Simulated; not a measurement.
# S4Al2Cu2, PBE +U with spin-orbit coupling: a self-consistent calculation at fixed positions

Program: an electronic-structure code (development build), plane waves with its own PAW datasets. The cell is strained, with displaced atoms. It was generated, and needn't be a real material.

## Input

Lengths are in Å, energies in eV and positions fractional. Keys for the starting density, mixing and convergence are left out.

```yaml
crystal:
  lattice:
    - [-0.032931, 5.4139, 0.067156]
    - [5.422249, -0.032931, -0.00629]
    - [2.700828, 2.624618, -5.274082]
  atoms:
    - { symbol: S, position: [0.372778, 0.39383, 0.747142] }
    - { symbol: S, position: [0.588335, 0.101101, 0.260489] }
    - { symbol: S, position: [0.874575, 0.883657, 0.732375] }
    - { symbol: S, position: [0.129787, 0.590144, 0.27444] }
    - { symbol: Al, position: [0.509618, 0.497203, 0.985802] }
    - { symbol: Al, position: [0.224715, 0.746903, 0.507412] }
    - { symbol: Cu, position: [0.990192, 0.024502, 0.988842], spin: 1, spin_axis: [0.41675, 0.40499, -0.81382] }
    - { symbol: Cu, position: [0.760777, 0.257097, 0.499904], spin: 1, spin_axis: [0.41675, 0.40499, -0.81382] }
kpoints:
  mp_grid: { grid: [4, 4, 4], shift: [0.5, 0.5, 0.0] }
magnetization:
  noncollinear: true
  spin_orbit: true
scf:
  occupations: { method: fermi_dirac, width: 0.1385 }
hamiltonian:
  pseudopotentials: { kind: paw_fr }
  xc: pbe
  hubbard:
    projectors: all-electron-ortho-atomic
    sites: [{ species: Cu, l: d, u_eff: 3.03 }]
basis:
  ecutwfc: 420
```

## Result

- Free energy: -17939.9720 eV per cell, -2242.4965 eV per atom (its zero depends on the PAW datasets)
- Energy extrapolated to zero smearing: -17939.9719 eV per cell
- Valence electrons: 68
- k-points at the start of the run: 64
- Spin: spinor wavefunctions, with every site's spin moment under 0.01 μB

Electrons near each atom are the smooth valence density's integral over a sphere (radii in Å: S 1.32, Al 1.40, Cu 1.40). The spheres may overlap, only waves up to 11 Å⁻¹ are summed, and the values aren't ionic charges.

| Atom | Electrons |
|---|---|
| S 1 | 5.53 |
| S 2 | 5.49 |
| S 3 | 5.54 |
| S 4 | 5.52 |
| Al 5 | 2.31 |
| Al 6 | 2.54 |
| Cu 7 | 18.50 |
| Cu 8 | 18.75 |

Eigenvalues of the Hubbard occupation matrices (spin and orbital together):

- Cu 7 3d: 0.98 0.98 0.98 0.98 0.99 0.99 0.99 0.99 0.99 0.99
- Cu 8 3d: 0.98 0.98 0.98 0.98 0.98 0.98 0.99 0.99 0.99 0.99

Long-wave Fourier components of the smooth valence density, as the integral over the cell of the density times exp(-iG·r), in electrons:

| h k l | d, Å | Re | Im |
|---|---|---|---|
| 0 0 1 | 5.303 | -1.68 | 1.40 |
| 1 0 0 | 4.870 | 16.2 | 15.6 |
| 0 1 1 | 4.832 | 15.7 | 13.4 |
| 0 1 0 | 4.824 | 14.2 | -18.1 |
| 1 0 1 | 4.773 | 12.7 | -12.4 |
| 1 -1 0 | 3.854 | -0.28 | 4.89 |
| 1 1 1 | 3.808 | -0.06 | 2.72 |
| 1 -1 -1 | 3.146 | 31.0 | -9.64 |
| 1 1 0 | 3.117 | 29.4 | 8.11 |
| 1 -1 1 | 3.090 | 30.1 | 14.8 |
| 1 1 2 | 3.070 | 30.9 | -11.7 |
| 1 0 -1 | 2.994 | 13.3 | -14.7 |
| 0 1 2 | 2.964 | 13.8 | -15.1 |
| 0 1 -1 | 2.959 | 14.8 | 10.7 |

This state isn't known to be the ground state.
